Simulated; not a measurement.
# Bi2Cd2ISe4, r2SCAN: a self-consistent calculation at fixed positions

Program: an electronic-structure code (development build), plane waves with its own PAW datasets. The cell is a crystal's, with a point defect. It was generated, and needn't be a real material.

## Input

Lengths are in Å, energies in eV and positions fractional. Keys for the starting density, mixing and convergence are left out.

```yaml
crystal:
  lattice:
    - [-0.034237, 4.313864, 0.001474]
    - [6.811002, -2.212711, 0.025819]
    - [0.116103, -0.004863, -10.317808]
  atoms:
    - { symbol: Bi, position: [0.265508, 0.58416, 0.323855] }
    - { symbol: Bi, position: [0.671351, 0.40836, 0.690653] }
    - { symbol: Cd, position: [0.943638, 0.003286, 0.513786] }
    - { symbol: Cd, position: [0.053144, 0.992194, 0.969546] }
    - { symbol: I, position: [0.685698, 0.284934, 0.06756] }
    - { symbol: Se, position: [0.908373, 0.85297, 0.250115] }
    - { symbol: Se, position: [0.03784, 0.132043, 0.76243] }
    - { symbol: Se, position: [0.409057, 0.720917, 0.572916] }
    - { symbol: Se, position: [0.661998, 0.284045, 0.471884] }
kpoints:
  mp_grid: { grid: [5, 3, 2], shift: [0.5, 0.0, 0.5] }
magnetization:
  spin_polarized: false
scf:
  occupations: { method: fermi_dirac }
  lower_state_search: "off"
hamiltonian:
  pseudopotentials: { kind: paw }
  xc: r2scan
basis:
  ecutwfc: 500
```

## Result

- Free energy: -70801.4899 eV per cell, -7866.8322 eV per atom (its zero depends on the PAW datasets)
- Energy extrapolated to zero smearing: -70801.4310 eV per cell
- Valence electrons: 151
- k-points at the start of the run: 15
- Spin: not polarised

Electrons near each atom are the smooth valence density's integral over a sphere (radii in Å: Bi 1.40, Cd 1.40, I 1.40, Se 1.40). The spheres may overlap, only waves up to 11 Å⁻¹ are summed, and the values aren't ionic charges.

| Atom | Electrons |
|---|---|
| Bi 1 | 12.60 |
| Bi 2 | 12.76 |
| Cd 3 | 18.64 |
| Cd 4 | 18.67 |
| I 5 | 15.09 |
| Se 6 | 14.88 |
| Se 7 | 15.14 |
| Se 8 | 15.01 |
| Se 9 | 15.17 |

Long-wave Fourier components of the smooth valence density, as its integral over the cell times exp(-iG·r), in electrons:

| h k l | d, Å | Re | Im |
|---|---|---|---|
| 0 0 1 | 10.318 | -24.7 | 3.21 |
| 0 1 0 | 6.793 | 24.2 | -13.9 |
| 0 1 1 | 5.693 | 30.0 | -5.37 |
| 0 1 -1 | 5.655 | -7.55 | -18.1 |
| 0 0 2 | 5.159 | 20.4 | -9.76 |
| 1 -1 0 | 4.130 | 22.7 | -2.72 |
| 0 1 2 | 4.123 | 18.0 | -5.47 |
| 0 1 -2 | 4.094 | 21.2 | -17.9 |
| 1 0 0 | 4.092 | 24.7 | 18.7 |
| 1 -1 -1 | 3.839 | 9.96 | -28.4 |
| 1 -1 1 | 3.831 | 3.54 | -10.5 |
| 1 0 1 | 3.806 | 17.5 | -2.79 |
| 1 0 -1 | 3.802 | 11.3 | -4.22 |
| 0 0 3 | 3.439 | 2.99 | 4.47 |

This state isn't known to be the ground state.
